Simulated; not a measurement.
# Cm8O8, PBE: a self-consistent calculation at fixed positions

Program: an electronic-structure code (development build), plane waves with its own PAW datasets. The cell is disordered. It was generated, and needn't be a real material.

## Input

Lengths are in Å, energies in eV and positions fractional. Keys for the starting density, mixing and convergence are left out.

```yaml
crystal:
  lattice:
    - [7.273759, 0.481308, 0.441553]
    - [0.246547, 7.009292, -1.234984]
    - [-0.136532, 0.23278, 5.901127]
  atoms:
    - { symbol: Cm, position: [0.256983, 0.293995, 0.854326] }
    - { symbol: Cm, position: [0.668038, 0.082721, 0.935878] }
    - { symbol: Cm, position: [0.23205, 0.736928, 0.059724] }
    - { symbol: Cm, position: [0.928065, 0.319544, 0.49175] }
    - { symbol: Cm, position: [0.357168, 0.425172, 0.372005] }
    - { symbol: Cm, position: [0.098859, 0.852894, 0.585949] }
    - { symbol: Cm, position: [0.607247, 0.606539, 0.762736] }
    - { symbol: Cm, position: [0.475192, 0.987825, 0.39882] }
    - { symbol: O, position: [0.953364, 0.443562, 0.049213] }
    - { symbol: O, position: [0.900181, 0.796679, 0.214221] }
    - { symbol: O, position: [0.143713, 0.072367, 0.247733] }
    - { symbol: O, position: [0.637623, 0.597314, 0.293385] }
    - { symbol: O, position: [0.014929, 0.578309, 0.792485] }
    - { symbol: O, position: [0.012256, 0.056042, 0.982792] }
    - { symbol: O, position: [0.757018, 0.854408, 0.572005] }
    - { symbol: O, position: [0.376161, 0.94583, 0.803574] }
kpoints:
  mp_grid: { grid: [3, 3, 3], shift: [0.0, 0.5, 0.0] }
magnetization:
  spin_polarized: false
scf:
  occupations: { method: fermi_dirac }
  lower_state_search: "off"
hamiltonian:
  pseudopotentials: { kind: paw }
  xc: pbe
basis:
  ecutwfc: 420
```

## Result

- Free energy: -134059.1765 eV per cell, -8378.6985 eV per atom (its zero depends on the PAW datasets)
- Energy extrapolated to zero smearing: -134057.2068 eV per cell
- Valence electrons: 192
- k-points at the start of the run: 14
- Spin: not polarised

Electrons near each atom are the smooth valence density's integral over a sphere (radii in Å: Cm 1.40, O 0.95). The spheres may overlap, only waves up to 11 Å⁻¹ are summed, and the values aren't ionic charges.

| Atom | Electrons |
|---|---|
| Cm 1 | 15.54 |
| Cm 2 | 15.44 |
| Cm 3 | 15.57 |
| Cm 4 | 15.42 |
| Cm 5 | 15.60 |
| Cm 6 | 15.47 |
| Cm 7 | 15.44 |
| Cm 8 | 15.52 |
| O 9 | 5.35 |
| O 10 | 5.34 |
| O 11 | 5.47 |
| O 12 | 5.37 |
| O 13 | 5.48 |
| O 14 | 5.44 |
| O 15 | 5.50 |
| O 16 | 5.57 |

Long-wave Fourier components of the smooth valence density, as the integral over the cell of the density times exp(-iG·r), in electrons:

| h k l | d, Å | Re | Im |
|---|---|---|---|
| 1 0 0 | 7.264 | 0.08 | -19.4 |
| 0 1 0 | 7.024 | 6.04 | 6.39 |
| 0 0 1 | 5.845 | -3.11 | 9.72 |
| 1 1 0 | 5.308 | -4.17 | -1.15 |
| 0 1 -1 | 4.837 | 3.18 | 1.27 |
| 1 -1 0 | 4.825 | -0.92 | 2.59 |
| 1 0 1 | 4.676 | -5.18 | -3.64 |
| 1 0 -1 | 4.441 | 7.82 | -5.98 |
| 0 1 1 | 4.213 | 1.04 | -2.03 |
| 1 1 -1 | 4.067 | 0.33 | 17.3 |
| 1 -1 1 | 3.986 | -7.41 | 8.14 |
| 1 1 1 | 3.805 | 7.23 | 5.59 |
| 2 0 0 | 3.632 | 1.81 | -7.98 |
| 0 2 0 | 3.512 | 8.23 | 11.6 |

This state isn't known to be the ground state. Spin polarisation was switched off, and a magnetic state may lie much lower.
